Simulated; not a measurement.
# Nd2Au2, PBE +U: a self-consistent calculation at fixed positions

Program: an electronic-structure code (development build), plane waves with its own PAW datasets. The cell is strained, with displaced atoms. It was generated, and needn't be a real material.

## Input

Lengths are in Å, energies in eV and positions fractional. Keys for the starting density, mixing and convergence are left out.

```yaml
crystal:
  lattice:
    - [3.760616, 0.119753, -3.760503]
    - [0.056997, 3.66526, -0.062756]
    - [3.631645, -0.005759, 3.631532]
  atoms:
    - { symbol: Nd, position: [0.98455, 0.496107, 0.47725], spin: 3.0 }
    - { symbol: Nd, position: [0.510501, 0.466774, 0.008955], spin: 3.0 }
    - { symbol: Au, position: [0.973016, 0.013413, 0.992418] }
    - { symbol: Au, position: [0.538895, 0.987141, 0.571883] }
kpoints:
  mp_grid: { grid: [4, 5, 4], shift: [0.0, 0.5, 0.0] }
magnetization:
  spin_polarized: true
scf:
  occupations: { method: cold, width: 0.0358 }
hamiltonian:
  pseudopotentials: { kind: paw }
  xc: pbe
  hubbard:
    projectors: all-electron-ortho-atomic
    sites: [{ species: Nd, l: f, u_eff: 2.08 }]
basis:
  ecutwfc: 420
```

## Result

- Free energy: -40962.4734 eV per cell, -10240.6184 eV per atom (its zero depends on the PAW datasets)
- Energy extrapolated to zero smearing: -40962.4731 eV per cell
- Valence electrons: 66
- k-points at the start of the run: 42
- Spin: collinear
- Total spin moment of the cell: about 7.2 μB

Electrons near each atom are the smooth valence density's integral over a sphere (radii in Å: Nd 1.40, Au 1.40). The spheres may overlap, only waves up to 11 Å⁻¹ are summed, and the values aren't ionic charges. The spin moments are the program's own, from other spheres that don't overlap.

| Atom | Electrons | Spin moment, μB |
|---|---|---|
| Nd 1 | 11.56 | 3.32 |
| Nd 2 | 11.59 | 3.28 |
| Au 3 | 17.90 | 0.02 |
| Au 4 | 17.92 | 0.01 |

Long-wave Fourier components of the smooth valence density, as its integral over the cell times exp(-iG·r), in electrons:

| h k l | d, Å | Re | Im |
|---|---|---|---|
| 1 0 0 | 5.314 | 0.23 | 8.39 |
| 0 0 1 | 5.136 | 1.68 | 5.69 |
| 1 0 1 | 3.693 | 7.84 | -6.82 |
| 1 0 -1 | 3.693 | 10.7 | 4.98 |
| 0 1 0 | 3.662 | 11.1 | -1.95 |
| 1 1 0 | 3.082 | 0.10 | 3.09 |
| 0 1 -1 | 2.985 | 1.71 | -9.91 |
| 0 1 1 | 2.979 | 0.77 | 3.82 |
| 1 -1 0 | 2.953 | 0.01 | 4.38 |
| 2 0 0 | 2.657 | 29.9 | -1.08 |
| 1 1 -1 | 2.645 | 31.1 | 4.31 |
| 1 1 1 | 2.640 | 29.4 | -2.69 |
| 0 0 2 | 2.568 | 26.4 | -6.02 |
| 1 -1 1 | 2.562 | 26.7 | -4.61 |

This state isn't known to be the ground state. An open f shell has many self-consistent states, and a run often ends in a higher one.
